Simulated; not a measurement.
# In4S6, r2SCAN: a self-consistent calculation at fixed positions

Program: an electronic-structure code (development build), plane waves with its own PAW datasets. The cell is disordered. It was generated, and needn't be a real material.

## Input

Lengths are in Å, energies in eV and positions fractional. Keys for the starting density, mixing and convergence are left out.

```yaml
crystal:
  lattice:
    - [6.934708, -0.676429, -1.27084]
    - [-0.734756, 5.51059, -0.96047]
    - [0.465947, 0.550572, 5.864244]
  atoms:
    - { symbol: In, position: [0.192545, 0.665014, 0.328084] }
    - { symbol: In, position: [0.509398, 0.908546, 0.033853] }
    - { symbol: In, position: [0.635032, 0.458949, 0.244874] }
    - { symbol: In, position: [0.49228, 0.419105, 0.71924] }
    - { symbol: S, position: [0.893773, 0.803311, 0.016638] }
    - { symbol: S, position: [0.85602, 0.284795, 0.90986] }
    - { symbol: S, position: [0.148027, 0.604645, 0.804939] }
    - { symbol: S, position: [0.179919, 0.123553, 0.902044] }
    - { symbol: S, position: [0.106763, 0.145099, 0.333686] }
    - { symbol: S, position: [0.70039, 0.893942, 0.621616] }
kpoints:
  mp_grid: { grid: [3, 3, 3], shift: [0.5, 0.5, 0.0] }
magnetization:
  spin_polarized: false
scf:
  occupations: { method: fermi_dirac }
  lower_state_search: "off"
hamiltonian:
  pseudopotentials: { kind: paw }
  xc: r2scan
basis:
  ecutwfc: 500
```

## Result

- Free energy: -27878.1946 eV per cell, -2787.8195 eV per atom (its zero depends on the PAW datasets)
- Energy extrapolated to zero smearing: -27878.0817 eV per cell
- Valence electrons: 88
- k-points at the start of the run: 14
- Spin: not polarised

Electrons near each atom are the smooth valence density's integral over a sphere (radii in Å: In 1.40, S 1.32). The spheres may overlap, only waves up to 11 Å⁻¹ are summed, and the values aren't ionic charges.

| Atom | Electrons |
|---|---|
| In 1 | 11.24 |
| In 2 | 11.32 |
| In 3 | 11.32 |
| In 4 | 11.30 |
| S 5 | 5.10 |
| S 6 | 5.08 |
| S 7 | 5.11 |
| S 8 | 5.06 |
| S 9 | 5.03 |
| S 10 | 5.06 |

Long-wave Fourier components of the smooth valence density, as the integral over the cell of the density times exp(-iG·r), in electrons:

| h k l | d, Å | Re | Im |
|---|---|---|---|
| 1 0 0 | 6.895 | -11.5 | -1.84 |
| 0 0 1 | 5.836 | 12.2 | -3.55 |
| 0 1 0 | 5.504 | -9.37 | 5.67 |
| 1 -1 0 | 4.800 | 0.86 | -1.44 |
| 1 0 -1 | 4.769 | -1.29 | 8.34 |
| 0 1 -1 | 4.248 | 1.87 | -0.85 |
| 1 0 1 | 4.195 | -3.98 | 1.31 |
| 1 1 0 | 3.932 | 9.99 | 1.57 |
| 0 1 1 | 3.798 | 16.4 | 2.48 |
| 1 -1 1 | 3.721 | -9.35 | 8.44 |
| 1 -1 -1 | 3.694 | -0.86 | -6.77 |
| 1 1 -1 | 3.521 | -1.23 | -4.06 |
| 2 0 0 | 3.447 | 4.43 | -18.3 |
| 2 -1 0 | 3.230 | -0.47 | 11.1 |

This state isn't known to be the ground state.
